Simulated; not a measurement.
# Cd2N4BrCl3, a composed functional: a self-consistent calculation at fixed positions

Program: an electronic-structure code (development build), plane waves with its own PAW datasets. The cell is a crystal's, with a point defect. It was generated, and needn't be a real material.

## Input

Lengths are in Å, energies in eV and positions fractional. Keys for the starting density, mixing and convergence are left out.

```yaml
crystal:
  lattice:
    - [4.118532, 3.933412, -0.262503]
    - [4.517916, -4.079197, -4.085719]
    - [-4.21609, 4.284569, -3.985877]
  atoms:
    - { symbol: Cd, position: [0.013131, 0.007356, 0.013086] }
    - { symbol: Cd, position: [0.991419, 0.484209, 0.500528] }
    - { symbol: "N", position: [0.269137, 0.862942, 0.138652] }
    - { symbol: "N", position: [0.249162, 0.396041, 0.634596] }
    - { symbol: "N", position: [0.758031, 0.632501, 0.374135] }
    - { symbol: "N", position: [0.743754, 0.126127, 0.882659] }
    - { symbol: Br, position: [0.242074, 0.377151, 0.141918] }
    - { symbol: Cl, position: [0.236722, 0.864507, 0.646538] }
    - { symbol: Cl, position: [0.759304, 0.133082, 0.347716] }
    - { symbol: Cl, position: [0.770915, 0.641439, 0.860974] }
kpoints:
  mp_grid: { grid: [3, 3, 3], shift: [0.5, 0.0, 0.0] }
magnetization:
  spin_polarized: false
scf:
  occupations: { method: fermi_dirac }
  lower_state_search: "off"
hamiltonian:
  pseudopotentials: { kind: paw }
  xc: { exchange: r2scan, correlation: pbesol }
basis:
  ecutwfc: 500
```

## Result

- Free energy: -24132.0154 eV per cell, -2413.2015 eV per atom (its zero depends on the PAW datasets)
- Energy extrapolated to zero smearing: -24131.5884 eV per cell
- Valence electrons: 88
- k-points at the start of the run: 14
- Spin: not polarised

Electrons near each atom are the smooth valence density's integral over a sphere (radii in Å: Cd 1.40, N 1.02, Br 1.40, Cl 1.28). The spheres may overlap, only waves up to 11 Å⁻¹ are summed, and the values aren't ionic charges.

| Atom | Electrons |
|---|---|
| Cd 1 | 18.74 |
| Cd 2 | 18.92 |
| N 3 | 4.16 |
| N 4 | 4.27 |
| N 5 | 4.19 |
| N 6 | 4.18 |
| Br 7 | 5.89 |
| Cl 8 | 6.05 |
| Cl 9 | 6.09 |
| Cl 10 | 6.05 |

Long-wave Fourier components of the smooth valence density, as its integral over the cell times exp(-iG·r), in electrons:

| h k l | d, Å | Re | Im |
|---|---|---|---|
| 0 1 0 | 6.739 | -0.34 | -1.04 |
| 0 0 1 | 6.655 | 0.36 | -1.61 |
| 0 1 -1 | 6.040 | 38.8 | 2.61 |
| 1 0 0 | 5.672 | 36.0 | -0.14 |
| 1 1 0 | 4.569 | 0.31 | -3.32 |
| 1 0 1 | 4.428 | 0.28 | -2.15 |
| 1 1 -1 | 4.228 | 28.9 | 2.42 |
| 1 0 -1 | 4.213 | -1.31 | -0.66 |
| 1 -1 0 | 4.141 | -1.59 | 0.65 |
| 1 -1 1 | 4.048 | 34.2 | -1.52 |
| 0 1 1 | 4.023 | 27.9 | -1.34 |
| 0 2 -1 | 3.621 | 0.43 | -4.34 |
| 0 1 -2 | 3.581 | -1.18 | -0.66 |
| 1 1 1 | 3.430 | 27.5 | -1.42 |

This state isn't known to be the ground state.
